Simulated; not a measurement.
# KNiGa3, PBE: a self-consistent calculation at fixed positions

Program: an electronic-structure code (development build), plane waves with its own PAW datasets. The cell is a known structure type with other elements put in, at an estimated volume. It was generated, and needn't be a real material.

## Input

Lengths are in Å, energies in eV and positions fractional. Keys for the starting density, mixing and convergence are left out.

```yaml
crystal:
  lattice:
    - [4.268611, 0.0, 0.0]
    - [0.0, 4.268611, 0.0]
    - [0.0, 0.0, 4.268611]
  atoms:
    - { symbol: K, position: [0.0, 0.0, 0.0] }
    - { symbol: Ni, position: [0.5, 0.5, 0.5] }
    - { symbol: Ga, position: [0.5, 0.5, 0.0] }
    - { symbol: Ga, position: [0.0, 0.5, 0.5] }
    - { symbol: Ga, position: [0.5, 0.0, 0.5] }
kpoints:
  mp_grid: { grid: [4, 4, 4], shift: [0.5, 0.5, 0.5] }
magnetization:
  spin_polarized: false
scf:
  occupations: { method: cold, width: 0.0407 }
  lower_state_search: "off"
hamiltonian:
  pseudopotentials: { kind: paw }
  xc: pbe
basis:
  ecutwfc: 420
```

## Result

- Free energy: -18725.0022 eV per cell, -3745.0004 eV per atom (its zero depends on the PAW datasets)
- Energy extrapolated to zero smearing: -18725.0010 eV per cell
- Valence electrons: 66
- k-points at the start of the run: 4
- Spin: not polarised

Electrons near each atom are the smooth valence density's integral over a sphere (radii in Å: K 1.40, Ni 1.38, Ga 1.40). The spheres may overlap, only waves up to 11 Å⁻¹ are summed, and the values aren't ionic charges.

| Atom | Electrons |
|---|---|
| K 1 | 8.04 |
| Ni 2 | 18.99 |
| Ga 3 | 12.40 |
| Ga 4 | 12.40 |
| Ga 5 | 12.40 |

Long-wave Fourier components of the smooth valence density, as its integral over the cell times exp(-iG·r), in electrons:

| h k l | d, Å | Re | Im |
|---|---|---|---|
| 0 0 1 | 4.269 | -19.7 | 0.00 |
| 0 1 0 | 4.269 | -19.7 | 0.00 |
| 1 0 0 | 4.269 | -19.7 | 0.00 |
| 0 1 1 | 3.018 | 9.68 | 0.00 |
| 0 1 -1 | 3.018 | 9.68 | 0.00 |
| 1 0 1 | 3.018 | 9.68 | 0.00 |
| 1 0 -1 | 3.018 | 9.68 | 0.00 |
| 1 1 0 | 3.018 | 9.68 | 0.00 |
| 1 -1 0 | 3.018 | 9.68 | 0.00 |
| 1 1 1 | 2.465 | 16.0 | 0.00 |
| 1 1 -1 | 2.465 | 16.0 | 0.00 |
| 1 -1 1 | 2.465 | 16.0 | 0.00 |
| 1 -1 -1 | 2.465 | 16.0 | 0.00 |
| 0 0 2 | 2.134 | 36.0 | 0.00 |

This state isn't known to be the ground state.
